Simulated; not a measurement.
# PdHgCl6Cs2, r2SCAN: a self-consistent calculation at fixed positions

Program: an electronic-structure code (development build), plane waves with its own PAW datasets. The cell is a slab in vacuum. It was generated, and needn't be a real material.

## Input

Lengths are in Å, energies in eV and positions fractional. Keys for the starting density, mixing and convergence are left out.

```yaml
crystal:
  lattice:
    - [7.401796, 0.0, 0.0]
    - [3.651197, -6.454496, 0.0]
    - [0.0, 0.0, 21.82808473]
  atoms:
    - { symbol: Pd, position: [0.895478, 0.85139, 0.47543461] }
    - { symbol: Hg, position: [0.246328, 0.15424, 0.61059341] }
    - { symbol: Cl, position: [0.101137, 0.452451, 0.55204529] }
    - { symbol: Cl, position: [0.674739, 0.261358, 0.38940659] }
    - { symbol: Cs, position: [0.547083, 0.528431, 0.54759627] }
    - { symbol: Cs, position: [0.200366, 0.197279, 0.39846723] }
    - { symbol: Cl, position: [0.021725, 0.01107, 0.53569986] }
    - { symbol: Cl, position: [0.167183, 0.720279, 0.41180834] }
    - { symbol: Cl, position: [0.743686, 0.719571, 0.41004439] }
    - { symbol: Cl, position: [0.608808, 0.989262, 0.53092904] }
kpoints:
  mp_grid: { grid: [3, 3, 1], shift: [0.5, 0.5, 0.0] }
magnetization:
  spin_polarized: false
scf:
  occupations: { method: fermi_dirac }
  lower_state_search: "off"
hamiltonian:
  pseudopotentials: { kind: paw }
  xc: r2scan
efield:
  axis: 3
  dipole_correction: true
basis:
  ecutwfc: 500
```

## Result

- Free energy: -38697.0387 eV per cell, -3869.7039 eV per atom (its zero depends on the PAW datasets)
- Energy extrapolated to zero smearing: -38696.9549 eV per cell
- Valence electrons: 98
- k-points at the start of the run: 5
- Spin: not polarised

Electrons near each atom are the smooth valence density's integral over a sphere (radii in Å: Pd 1.40, Hg 1.40, Cl 1.28, Cs 1.40). The spheres may overlap, only waves up to 11 Å⁻¹ are summed, and the values aren't ionic charges.

| Atom | Electrons |
|---|---|
| Pd 1 | 17.48 |
| Hg 2 | 18.53 |
| Cl 3 | 6.22 |
| Cl 4 | 6.06 |
| Cs 5 | 6.66 |
| Cs 6 | 6.67 |
| Cl 7 | 6.28 |
| Cl 8 | 6.25 |
| Cl 9 | 6.20 |
| Cl 10 | 6.31 |

Long-wave Fourier components of the smooth valence density, as its integral over the cell times exp(-iG·r), in electrons:

| h k l | d, Å | Re | Im |
|---|---|---|---|
| 0 0 1 | 21.828 | -85.4 | 0.49 |
| 0 0 2 | 10.914 | 53.6 | -1.14 |
| 0 0 3 | 7.276 | -17.0 | 1.87 |
| 0 1 0 | 6.455 | 18.9 | -2.82 |
| 1 0 0 | 6.442 | 15.0 | -6.58 |
| 1 1 0 | 6.400 | -14.4 | 7.93 |
| 0 1 1 | 6.190 | -6.45 | 2.62 |
| 0 1 -1 | 6.190 | -26.8 | -5.25 |
| 1 0 1 | 6.179 | -1.33 | 0.33 |
| 1 0 -1 | 6.179 | -27.5 | 5.09 |
| 1 1 1 | 6.141 | 20.4 | -18.5 |
| 1 1 -1 | 6.141 | 1.69 | -1.27 |
| 0 1 2 | 5.556 | -5.75 | 5.91 |
| 0 1 -2 | 5.556 | 28.1 | 16.2 |

This state isn't known to be the ground state.
